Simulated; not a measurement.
# LuO8V2Rb3Cl, PBE: a self-consistent calculation at fixed positions

Program: an electronic-structure code (development build), plane waves with its own PAW datasets. The cell is a crystal's, with a point defect. It was generated, and needn't be a real material.

## Input

Lengths are in Å, energies in eV and positions fractional. Keys for the starting density, mixing and convergence are left out.

```yaml
crystal:
  lattice:
    - [6.24795, 0.051725, -0.007732]
    - [-3.07918, 5.326577, 0.047417]
    - [-0.010008, 0.065086, 8.034871]
  atoms:
    - { symbol: Lu, position: [0.988102, 0.001589, 0.507604] }
    - { symbol: O, position: [0.653499, 0.317136, 0.033129] }
    - { symbol: O, position: [0.327364, 0.675207, 0.959191] }
    - { symbol: V, position: [0.660811, 0.337216, 0.255335] }
    - { symbol: V, position: [0.330669, 0.66505, 0.752366] }
    - { symbol: Rb, position: [0.006916, 0.004346, 0.99503] }
    - { symbol: O, position: [0.350714, 0.18001, 0.330369] }
    - { symbol: O, position: [0.831653, 0.17367, 0.323004] }
    - { symbol: O, position: [0.829837, 0.664942, 0.324776] }
    - { symbol: O, position: [0.173882, 0.343675, 0.672054] }
    - { symbol: O, position: [0.173424, 0.829655, 0.675147] }
    - { symbol: O, position: [0.672753, 0.835423, 0.667019] }
    - { symbol: Rb, position: [0.661841, 0.331913, 0.693753] }
    - { symbol: Rb, position: [0.324398, 0.668533, 0.292549] }
    - { symbol: Cl, position: [0.48057, 0.958166, 0.001271] }
kpoints:
  mp_grid: { grid: [4, 4, 3], shift: [0.0, 0.0, 0.5] }
magnetization:
  spin_polarized: false
scf:
  occupations: { method: fermi_dirac }
  lower_state_search: "off"
hamiltonian:
  pseudopotentials: { kind: paw }
  xc: pbe
basis:
  ecutwfc: 420
```

## Result

- Free energy: -35988.9594 eV per cell, -2399.2640 eV per atom (its zero depends on the PAW datasets)
- Energy extrapolated to zero smearing: -35988.8490 eV per cell
- Valence electrons: 133
- k-points at the start of the run: 26
- Spin: not polarised

Electrons near each atom are the smooth valence density's integral over a sphere (radii in Å: Lu 1.40, O 0.95, V 1.40, Rb 1.40, Cl 1.28). The spheres may overlap, only waves up to 11 Å⁻¹ are summed, and the values aren't ionic charges.

| Atom | Electrons |
|---|---|
| Lu 1 | 22.90 |
| O 2 | 5.67 |
| O 3 | 6.03 |
| V 4 | 13.56 |
| V 5 | 13.76 |
| Rb 6 | 7.46 |
| O 7 | 5.64 |
| O 8 | 5.62 |
| O 9 | 5.61 |
| O 10 | 5.63 |
| O 11 | 5.63 |
| O 12 | 5.63 |
| Rb 13 | 7.48 |
| Rb 14 | 7.50 |
| Cl 15 | 7.11 |

Long-wave Fourier components of the smooth valence density, as its integral over the cell times exp(-iG·r), in electrons:

| h k l | d, Å | Re | Im |
|---|---|---|---|
| 0 0 1 | 8.034 | -19.3 | 1.26 |
| 1 0 0 | 5.435 | 4.04 | 0.14 |
| 1 -1 0 | 5.357 | 4.33 | 1.54 |
| 0 1 0 | 5.351 | 15.7 | 0.79 |
| 1 0 1 | 4.514 | -6.19 | -1.84 |
| 1 0 -1 | 4.489 | -42.9 | -5.10 |
| 0 1 1 | 4.488 | -32.3 | 3.38 |
| 1 -1 -1 | 4.479 | -6.89 | -1.57 |
| 1 -1 1 | 4.436 | -43.7 | 0.29 |
| 0 1 -1 | 4.421 | 4.06 | 0.50 |
| 0 0 2 | 4.017 | -7.21 | -1.39 |
| 1 0 2 | 3.240 | 25.4 | -0.35 |
| 0 1 2 | 3.238 | 32.0 | -2.18 |
| 1 -1 -2 | 3.230 | 24.2 | 3.80 |

This state isn't known to be the ground state.
